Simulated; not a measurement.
# F6CoSn, r2SCAN: a self-consistent calculation at fixed positions

Program: an electronic-structure code (development build), plane waves with its own PAW datasets. The cell is a slab in vacuum. It was generated, and needn't be a real material.

## Input

Lengths are in Å, energies in eV and positions fractional. Keys for the starting density, mixing and convergence are left out.

```yaml
crystal:
  lattice:
    - [5.454741, 0.0, 0.0]
    - [-3.037956, -4.659011, 0.0]
    - [0.0, 0.0, 14.259027]
  atoms:
    - { symbol: F, position: [0.100189, 0.312172, 0.111462] }
    - { symbol: F, position: [0.315156, 0.892674, 0.122922] }
    - { symbol: F, position: [0.680719, 0.68506, 0.124246] }
    - { symbol: F, position: [0.300793, 0.307961, 0.289315] }
    - { symbol: F, position: [0.108848, 0.727093, 0.277929] }
    - { symbol: F, position: [0.716517, 0.915799, 0.290136] }
    - { symbol: Co, position: [0.729109, 0.317992, 0.198594] }
    - { symbol: Sn, position: [0.048505, 0.979409, 0.046982] }
kpoints:
  mp_grid: { grid: [4, 4, 1], shift: [0.5, 0.0, 0.0] }
magnetization:
  spin_polarized: false
scf:
  occupations: { method: fermi_dirac }
  lower_state_search: "off"
hamiltonian:
  pseudopotentials: { kind: paw }
  xc: r2scan
basis:
  ecutwfc: 500
```

## Result

- Free energy: -16016.9106 eV per cell, -2002.1138 eV per atom (its zero depends on the PAW datasets)
- Energy extrapolated to zero smearing: -16016.7389 eV per cell
- Valence electrons: 73
- k-points at the start of the run: 8
- Spin: not polarised

Electrons near each atom are the smooth valence density's integral over a sphere (radii in Å: F 0.96, Co 1.39, Sn 1.40). The spheres may overlap, only waves up to 11 Å⁻¹ are summed, and the values aren't ionic charges.

| Atom | Electrons |
|---|---|
| F 1 | 6.71 |
| F 2 | 6.66 |
| F 3 | 6.65 |
| F 4 | 6.40 |
| F 5 | 6.44 |
| F 6 | 6.40 |
| Co 7 | 15.32 |
| Sn 8 | 12.29 |

Long-wave Fourier components of the smooth valence density, as the integral over the cell of the density times exp(-iG·r), in electrons:

| h k l | d, Å | Re | Im |
|---|---|---|---|
| 0 0 1 | 14.259 | 28.5 | -54.3 |
| 0 0 2 | 7.130 | -19.1 | -27.5 |
| 1 -1 0 | 4.842 | 3.48 | -6.68 |
| 0 0 3 | 4.753 | -5.28 | -0.10 |
| 0 1 0 | 4.659 | 6.86 | -4.04 |
| 1 -1 1 | 4.585 | 1.21 | -0.97 |
| 1 -1 -1 | 4.585 | 10.2 | -8.46 |
| 1 0 0 | 4.569 | 9.67 | 3.26 |
| 0 1 1 | 4.429 | 2.03 | -0.37 |
| 0 1 -1 | 4.429 | 12.4 | -1.05 |
| 1 0 1 | 4.351 | 15.1 | -3.16 |
| 1 0 -1 | 4.351 | 2.75 | 1.47 |
| 1 -1 2 | 4.006 | 9.13 | 4.13 |
| 1 -1 -2 | 4.006 | 19.0 | -0.41 |

This state isn't known to be the ground state. Spin polarisation was switched off, and a magnetic state may lie much lower.
